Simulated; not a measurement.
# In4Sr2As4, PBEsol: a self-consistent calculation at fixed positions

Program: an electronic-structure code (development build), plane waves with its own PAW datasets. The cell is disordered. It was generated, and needn't be a real material.

## Input

Lengths are in Å, energies in eV and positions fractional. Keys for the starting density, mixing and convergence are left out.

```yaml
crystal:
  lattice:
    - [7.108511, -0.358309, 0.67225]
    - [-0.187664, 6.096869, -0.822655]
    - [-0.572994, 0.250287, 6.96944]
  atoms:
    - { symbol: In, position: [0.069653, 0.003829, 0.960781] }
    - { symbol: In, position: [0.515723, 0.8069, 0.390551] }
    - { symbol: In, position: [0.108104, 0.660434, 0.254029] }
    - { symbol: In, position: [0.734535, 0.395237, 0.336318] }
    - { symbol: Sr, position: [0.920292, 0.471226, 0.794348] }
    - { symbol: Sr, position: [0.397519, 0.264137, 0.672295] }
    - { symbol: As, position: [0.663248, 0.082292, 0.995184] }
    - { symbol: As, position: [0.348862, 0.295953, 0.191428] }
    - { symbol: As, position: [0.036399, 0.112955, 0.384925] }
    - { symbol: As, position: [0.408046, 0.712503, 0.968185] }
kpoints:
  mp_grid: { grid: [3, 3, 3], shift: [0.5, 0.5, 0.0] }
magnetization:
  spin_polarized: false
scf:
  occupations: { method: fermi_dirac }
  lower_state_search: "off"
hamiltonian:
  pseudopotentials: { kind: paw }
  xc: pbesol
basis:
  ecutwfc: 420
```

## Result

- Free energy: -48339.1778 eV per cell, -4833.9178 eV per atom (its zero depends on the PAW datasets)
- Energy extrapolated to zero smearing: -48339.0862 eV per cell
- Valence electrons: 132
- k-points at the start of the run: 14
- Spin: not polarised

Electrons near each atom are the smooth valence density's integral over a sphere (radii in Å: In 1.40, Sr 1.40, As 1.40). The spheres may overlap, only waves up to 11 Å⁻¹ are summed, and the values aren't ionic charges.

| Atom | Electrons |
|---|---|
| In 1 | 11.42 |
| In 2 | 11.32 |
| In 3 | 11.41 |
| In 4 | 11.42 |
| Sr 5 | 7.97 |
| Sr 6 | 8.02 |
| As 7 | 13.83 |
| As 8 | 13.81 |
| As 9 | 13.82 |
| As 10 | 13.79 |

Long-wave Fourier components of the smooth valence density, as the integral over the cell of the density times exp(-iG·r), in electrons:

| h k l | d, Å | Re | Im |
|---|---|---|---|
| 1 0 0 | 7.119 | -5.85 | -10.6 |
| 0 0 1 | 6.966 | 16.3 | -29.5 |
| 0 1 0 | 6.101 | 6.90 | -11.7 |
| 1 0 1 | 4.983 | -13.3 | -5.87 |
| 1 0 -1 | 4.974 | -1.38 | -3.63 |
| 1 -1 0 | 4.859 | -2.44 | 6.25 |
| 0 1 -1 | 4.821 | 11.6 | 3.52 |
| 1 1 0 | 4.435 | 12.2 | -5.49 |
| 0 1 1 | 4.388 | 6.65 | 8.09 |
| 1 -1 1 | 4.136 | -8.32 | 2.73 |
| 1 1 -1 | 3.862 | 6.30 | 21.5 |
| 1 -1 -1 | 3.849 | -8.71 | 9.88 |
| 1 1 1 | 3.631 | 9.72 | 11.1 |
| 2 0 0 | 3.559 | 17.5 | -2.64 |

This state isn't known to be the ground state.
